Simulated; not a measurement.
# N4S4C4Eu2, LDA: a self-consistent calculation at fixed positions

Program: an electronic-structure code (development build), plane waves with its own PAW datasets. The cell matches entry 1532302 of the Crystallography Open Database, at 0.984 times its volume per atom.

## Input

Lengths are in Å, energies in eV and positions fractional. Keys for the starting density, mixing and convergence are left out.

```yaml
crystal:
  lattice:
    - [4.870793, 3.286654, 0.0]
    - [4.870793, -3.286654, 0.0]
    - [0.223729, 0.0, -8.111091]
  atoms:
    - { symbol: "N", position: [0.7179, 0.1629, 0.4466] }
    - { symbol: "N", position: [0.8371, 0.2821, 0.0534] }
    - { symbol: "N", position: [0.2821, 0.8371, 0.5534] }
    - { symbol: "N", position: [0.1629, 0.7179, 0.9466] }
    - { symbol: S, position: [0.2408, 0.3502, 0.3258] }
    - { symbol: S, position: [0.6498, 0.7592, 0.1742] }
    - { symbol: S, position: [0.7592, 0.6498, 0.6742] }
    - { symbol: S, position: [0.3502, 0.2408, 0.8258] }
    - { symbol: C, position: [0.5194, 0.2444, 0.398] }
    - { symbol: C, position: [0.7556, 0.4806, 0.102] }
    - { symbol: C, position: [0.4806, 0.7556, 0.602] }
    - { symbol: C, position: [0.2444, 0.5194, 0.898] }
    - { symbol: Eu, position: [0.09767, 0.90233, 0.25] }
    - { symbol: Eu, position: [0.90233, 0.09767, 0.75] }
kpoints:
  mp_grid: { grid: [4, 4, 3], shift: [0.0, 0.0, 0.5] }
magnetization:
  spin_polarized: false
scf:
  occupations: { method: fermi_dirac }
  lower_state_search: "off"
hamiltonian:
  pseudopotentials: { kind: paw }
  xc: lda
basis:
  ecutwfc: 420
```

## Result

- Free energy: -23068.3473 eV per cell, -1647.7391 eV per atom (its zero depends on the PAW datasets)
- Energy extrapolated to zero smearing: -23067.4029 eV per cell
- Valence electrons: 94
- k-points at the start of the run: 17
- Spin: not polarised

Electrons near each atom are the smooth valence density's integral over a sphere (radii in Å: N 1.02, S 1.32, C 1.06, Eu 1.40). The spheres may overlap, only waves up to 11 Å⁻¹ are summed, and the values aren't ionic charges.

| Atom | Electrons |
|---|---|
| N 1 | 5.35 |
| N 2 | 5.35 |
| N 3 | 5.35 |
| N 4 | 5.35 |
| S 5 | 5.64 |
| S 6 | 5.64 |
| S 7 | 5.64 |
| S 8 | 5.64 |
| C 9 | 4.89 |
| C 10 | 4.89 |
| C 11 | 4.89 |
| C 12 | 4.89 |
| Eu 13 | 14.69 |
| Eu 14 | 14.69 |

Long-wave Fourier components of the smooth valence density, as its integral over the cell times exp(-iG·r), in electrons:

| h k l | d, Å | Re | Im |
|---|---|---|---|
| 0 1 0 | 5.448 | 14.1 | 0.00 |
| 1 0 0 | 5.448 | 14.1 | 0.00 |
| 1 1 0 | 4.869 | 25.4 | 0.00 |
| 0 1 1 | 4.555 | -1.26 | 0.00 |
| 1 0 1 | 4.555 | 1.26 | 0.00 |
| 0 1 -1 | 4.491 | -15.1 | 0.00 |
| 1 0 -1 | 4.491 | 15.1 | 0.00 |
| 0 0 2 | 4.056 | -16.6 | 0.00 |
| 1 -1 0 | 3.287 | 1.33 | 0.00 |
| 0 1 2 | 3.277 | -2.39 | 0.00 |
| 1 0 2 | 3.277 | -2.39 | 0.00 |
| 0 1 -2 | 3.229 | -26.4 | 0.00 |
| 1 0 -2 | 3.229 | -26.4 | 0.00 |
| 1 1 2 | 3.159 | -26.2 | 0.00 |

This state isn't known to be the ground state.
